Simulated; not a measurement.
# Si2Zr2S2, a composed functional: a self-consistent calculation at fixed positions

Program: an electronic-structure code (development build), plane waves with its own PAW datasets. The cell is a known structure type with other elements put in, then strained and with its atoms displaced. It was generated, and needn't be a real material.

## Input

Lengths are in Å, energies in eV and positions fractional. Keys for the starting density, mixing and convergence are left out.

```yaml
crystal:
  lattice:
    - [3.455252, 0.033992, -0.042417]
    - [0.033992, 3.385961, -0.021548]
    - [-0.109134, -0.05544, 8.861532]
  atoms:
    - { symbol: Si, position: [0.998419, 0.955823, 0.00496] }
    - { symbol: Si, position: [0.524776, 0.461839, 0.012665] }
    - { symbol: Zr, position: [0.029608, 0.463013, 0.216687] }
    - { symbol: Zr, position: [0.482312, 0.046969, 0.783217] }
    - { symbol: S, position: [0.927613, 0.488062, 0.634466] }
    - { symbol: S, position: [0.542839, 0.050518, 0.337384] }
kpoints:
  mp_grid: { grid: [5, 5, 2], shift: [0.0, 0.5, 0.0] }
magnetization:
  spin_polarized: false
scf:
  occupations: { method: fermi_dirac }
  lower_state_search: "off"
hamiltonian:
  pseudopotentials: { kind: paw }
  xc: { exchange: { rpw86: 0.3, pbe: 0.7 }, correlation: pbe }
basis:
  ecutwfc: 420
```

## Result

- Free energy: -11487.1267 eV per cell, -1914.5211 eV per atom (its zero depends on the PAW datasets)
- Energy extrapolated to zero smearing: -11487.1068 eV per cell
- Valence electrons: 44
- k-points at the start of the run: 26
- Spin: not polarised

Electrons near each atom are the smooth valence density's integral over a sphere (radii in Å: Si 1.40, Zr 1.40, S 1.32). The spheres may overlap, only waves up to 11 Å⁻¹ are summed, and the values aren't ionic charges.

| Atom | Electrons |
|---|---|
| Si 1 | 4.12 |
| Si 2 | 4.19 |
| Zr 3 | 10.51 |
| Zr 4 | 10.22 |
| S 5 | 5.33 |
| S 6 | 5.45 |

Long-wave Fourier components of the smooth valence density, as its integral over the cell times exp(-iG·r), in electrons:

| h k l | d, Å | Re | Im |
|---|---|---|---|
| 0 0 1 | 8.859 | 5.00 | -0.96 |
| 0 0 2 | 4.429 | -13.1 | -0.98 |
| 1 0 0 | 3.454 | -0.22 | 0.58 |
| 0 1 0 | 3.385 | -0.32 | -4.78 |
| 1 0 -1 | 3.245 | 0.55 | 6.47 |
| 1 0 1 | 3.192 | -1.02 | -9.25 |
| 0 1 -1 | 3.175 | 0.70 | -7.50 |
| 0 1 1 | 3.149 | 0.14 | 7.33 |
| 0 0 3 | 2.953 | -0.31 | 0.95 |
| 1 0 -2 | 2.757 | 0.47 | 9.48 |
| 0 1 -2 | 2.706 | -1.16 | -5.43 |
| 1 0 2 | 2.692 | 1.06 | -6.89 |
| 0 1 2 | 2.674 | 0.01 | 11.0 |
| 1 1 0 | 2.442 | -10.6 | 0.91 |

This state isn't known to be the ground state.
